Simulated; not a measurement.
# Te2Cu3O6Cl2, PBE: a self-consistent calculation at fixed positions

Program: an electronic-structure code (development build), plane waves with its own PAW datasets. The cell is disordered. It was generated, and needn't be a real material.

## Input

Lengths are in Å, energies in eV and positions fractional. Keys for the starting density, mixing and convergence are left out.

```yaml
crystal:
  lattice:
    - [5.472184, -0.209739, 1.073084]
    - [0.585153, 6.328902, -0.861833]
    - [0.624628, -0.584144, 6.928654]
  atoms:
    - { symbol: Te, position: [0.973732, 0.373364, 0.688215] }
    - { symbol: Te, position: [0.984604, 0.054704, 0.163442] }
    - { symbol: Cu, position: [0.289847, 0.695961, 0.244672] }
    - { symbol: Cu, position: [0.726654, 0.959173, 0.728669] }
    - { symbol: O, position: [0.879966, 0.510324, 0.258296] }
    - { symbol: O, position: [0.209513, 0.921128, 0.615903] }
    - { symbol: O, position: [0.507556, 0.053785, 0.116133] }
    - { symbol: O, position: [0.267887, 0.317031, 0.3124] }
    - { symbol: Cu, position: [0.484409, 0.573081, 0.57353] }
    - { symbol: O, position: [0.056397, 0.755945, 0.837546] }
    - { symbol: O, position: [0.719622, 0.319911, 0.05317] }
    - { symbol: Cl, position: [0.409046, 0.350845, 0.892572] }
    - { symbol: Cl, position: [0.505162, 0.125505, 0.462574] }
kpoints:
  mp_grid: { grid: [4, 3, 3], shift: [0.0, 0.5, 0.5] }
magnetization:
  spin_polarized: false
scf:
  occupations: { method: fermi_dirac }
  lower_state_search: "off"
hamiltonian:
  pseudopotentials: { kind: paw }
  xc: pbe
basis:
  ecutwfc: 420
```

## Result

- Free energy: -39372.9850 eV per cell, -3028.6912 eV per atom (its zero depends on the PAW datasets)
- Energy extrapolated to zero smearing: -39372.7920 eV per cell
- Valence electrons: 139
- k-points at the start of the run: 19
- Spin: not polarised

Electrons near each atom are the smooth valence density's integral over a sphere (radii in Å: Te 1.40, Cu 1.40, O 0.95, Cl 1.28). The spheres may overlap, only waves up to 11 Å⁻¹ are summed, and the values aren't ionic charges.

| Atom | Electrons |
|---|---|
| Te 1 | 13.64 |
| Te 2 | 13.56 |
| Cu 3 | 17.78 |
| Cu 4 | 17.84 |
| O 5 | 5.23 |
| O 6 | 5.26 |
| O 7 | 5.28 |
| O 8 | 5.29 |
| Cu 9 | 17.85 |
| O 10 | 5.29 |
| O 11 | 5.24 |
| Cl 12 | 6.05 |
| Cl 13 | 6.05 |

Long-wave Fourier components of the smooth valence density, as its integral over the cell times exp(-iG·r), in electrons:

| h k l | d, Å | Re | Im |
|---|---|---|---|
| 0 0 1 | 6.528 | -11.0 | 3.19 |
| 0 1 0 | 6.248 | -0.57 | 2.17 |
| 1 0 0 | 5.332 | -5.01 | -4.06 |
| 0 1 -1 | 5.125 | 12.2 | -10.4 |
| 1 0 1 | 4.894 | -10.1 | 5.07 |
| 1 1 0 | 4.251 | 23.9 | 7.75 |
| 0 1 1 | 4.080 | 14.6 | -5.05 |
| 1 -1 1 | 4.022 | -15.7 | -1.84 |
| 1 -1 0 | 3.886 | -6.17 | 23.6 |
| 1 1 1 | 3.703 | -7.65 | -6.09 |
| 1 0 -1 | 3.639 | 37.7 | 6.34 |
| 1 1 -1 | 3.436 | 7.73 | 24.9 |
| 0 0 2 | 3.264 | -33.1 | -31.2 |
| 1 0 2 | 3.240 | -16.0 | 1.42 |

This state isn't known to be the ground state.
